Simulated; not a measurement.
# As2Mn2Yb, HSE06: a self-consistent calculation at fixed positions

Program: an electronic-structure code (development build), plane waves with its own PAW datasets. The cell is strained, with displaced atoms. It was generated, and needn't be a real material.

## Input

Lengths are in Å, energies in eV and positions fractional. Keys for the starting density, mixing and convergence are left out.

```yaml
crystal:
  lattice:
    - [2.086273, 3.852013, -0.035946]
    - [-2.007036, 3.806265, -0.065647]
    - [0.048944, -0.096657, 6.912073]
  atoms:
    - { symbol: As, position: [0.332898, 0.308232, 0.268044], spin: 0.0 }
    - { symbol: As, position: [0.677718, 0.656257, 0.741905], spin: 0.0 }
    - { symbol: Mn, position: [0.334097, 0.341173, 0.635779], spin: 4.5 }
    - { symbol: Mn, position: [0.638341, 0.683301, 0.368651], spin: 4.5 }
    - { symbol: Yb, position: [0.976082, 0.004083, 0.975724], spin: 1.0 }
kpoints:
  mp_grid: { grid: [3, 3, 2], shift: [0, 0, 0] }
magnetization:
  spin_polarized: true
scf:
  occupations: { method: fermi_dirac }
hamiltonian:
  pseudopotentials: { kind: paw }
  xc: hse06
basis:
  ecutwfc: 420
```

## Result

The hybrid ran on the mesh above. Its free energy and density were then corrected to a 5×5×3 mesh, by adding the change that a PBE run showed between the two meshes.

- Free energy: -31308.5624 eV per cell, -6261.7125 eV per atom (its zero depends on the PAW datasets)
- Valence electrons: 84
- k-points at the start of the run: 10
- Spin: collinear
- Total spin moment of the cell: about -0.1 μB

Electrons near each atom are the smooth valence density's integral over a sphere (radii in Å: As 1.40, Mn 1.40, Yb 1.40). The spheres may overlap, only waves up to 11 Å⁻¹ are summed, and the values aren't ionic charges. The spin moments are the program's own, from other spheres that don't overlap.

| Atom | Electrons | Spin moment, μB |
|---|---|---|
| As 1 | 14.36 | 0.00 |
| As 2 | 14.40 | -0.01 |
| Mn 3 | 14.13 | -4.20 |
| Mn 4 | 14.13 | 4.12 |
| Yb 5 | 22.10 | -0.02 |

Long-wave Fourier components of the smooth valence density, as its integral over the cell times exp(-iG·r), in electrons:

| h k l | d, Å | Re | Im |
|---|---|---|---|
| 0 0 1 | 6.910 | 1.04 | 3.64 |
| 1 1 0 | 3.827 | -5.14 | 1.18 |
| 1 0 0 | 3.642 | -5.73 | 1.96 |
| 0 1 0 | 3.577 | -2.89 | -0.81 |
| 0 0 2 | 3.455 | -7.13 | 6.84 |
| 1 1 -1 | 3.388 | 22.0 | -1.85 |
| 1 1 1 | 3.310 | 27.4 | 5.69 |
| 1 0 1 | 3.222 | 19.9 | 7.86 |
| 1 0 -1 | 3.222 | 32.0 | -0.56 |
| 0 1 -1 | 3.210 | 29.0 | 0.23 |
| 0 1 1 | 3.143 | 19.7 | -1.14 |
| 1 1 -2 | 2.600 | 11.6 | -1.53 |
| 1 1 2 | 2.530 | 38.4 | 6.00 |
| 0 1 -2 | 2.518 | 36.3 | -4.73 |

This state isn't known to be the ground state.
